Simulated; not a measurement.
# Nb2P2S2, PBE: a self-consistent calculation at fixed positions

Program: an electronic-structure code (development build), plane waves with its own PAW datasets. The cell is a crystal's, with a point defect. It was generated, and needn't be a real material.

## Input

Lengths are in Å, energies in eV and positions fractional. Keys for the starting density, mixing and convergence are left out.

```yaml
crystal:
  lattice:
    - [-0.048442, 0.073518, 4.798212]
    - [3.425798, 0.016923, -0.035248]
    - [1.766359, 6.084722, -2.324307]
  atoms:
    - { symbol: Nb, position: [0.593007, 0.916233, 0.239768], spin: 1, spin_axis: [1.0, 0.0, 0.0] }
    - { symbol: P, position: [0.381224, 0.089696, 0.764669] }
    - { symbol: P, position: [0.221413, 0.469143, 0.025945] }
    - { symbol: Nb, position: [0.789676, 0.571026, 0.02006], spin: 1, spin_axis: [-0.5, 0.86602, 0.0] }
    - { symbol: S, position: [0.219085, 0.805277, 0.421844] }
    - { symbol: S, position: [0.768503, 0.223292, 0.598502] }
kpoints:
  mp_grid: { grid: [4, 6, 3], shift: [0.0, 0.0, 0.0] }
magnetization:
  noncollinear: true
  spin_orbit: false
scf:
  occupations: { method: fermi_dirac, width: 0.0104 }
hamiltonian:
  pseudopotentials: { kind: paw }
  xc: pbe
basis:
  ecutwfc: 420
```

## Result

- Free energy: -12418.3734 eV per cell, -2069.7289 eV per atom (its zero depends on the PAW datasets)
- Energy extrapolated to zero smearing: -12418.3727 eV per cell
- Valence electrons: 48
- k-points at the start of the run: 38
- Spin: spinor wavefunctions, with every site's spin moment under 0.01 μB

Electrons near each atom are the smooth valence density's integral over a sphere (radii in Å: Nb 1.40, P 1.39, S 1.32). The spheres may overlap, only waves up to 11 Å⁻¹ are summed, and the values aren't ionic charges.

| Atom | Electrons |
|---|---|
| Nb 1 | 11.62 |
| P 2 | 4.45 |
| P 3 | 5.18 |
| Nb 4 | 11.87 |
| S 5 | 5.25 |
| S 6 | 5.22 |

Long-wave Fourier components of the smooth valence density, as its integral over the cell times exp(-iG·r), in electrons:

| h k l | d, Å | Re | Im |
|---|---|---|---|
| 0 0 1 | 6.111 | 7.40 | -8.50 |
| 1 0 0 | 4.511 | -5.98 | 9.25 |
| 1 0 -1 | 4.419 | -2.59 | 1.27 |
| 0 1 1 | 3.307 | -1.34 | -0.80 |
| 0 1 0 | 3.289 | 0.84 | 5.31 |
| 1 0 1 | 3.153 | 3.65 | 9.67 |
| 1 0 -2 | 3.059 | 2.81 | 1.53 |
| 0 0 2 | 3.055 | 2.29 | -3.33 |
| 1 -1 -1 | 2.815 | -1.01 | -5.75 |
| 1 1 0 | 2.760 | -7.70 | -3.47 |
| 0 1 2 | 2.635 | -14.2 | 1.96 |
| 0 1 -1 | 2.609 | -12.5 | 5.50 |
| 1 -1 0 | 2.566 | -5.15 | -0.81 |
| 1 -1 -2 | 2.547 | 1.18 | -8.66 |

This state isn't known to be the ground state.
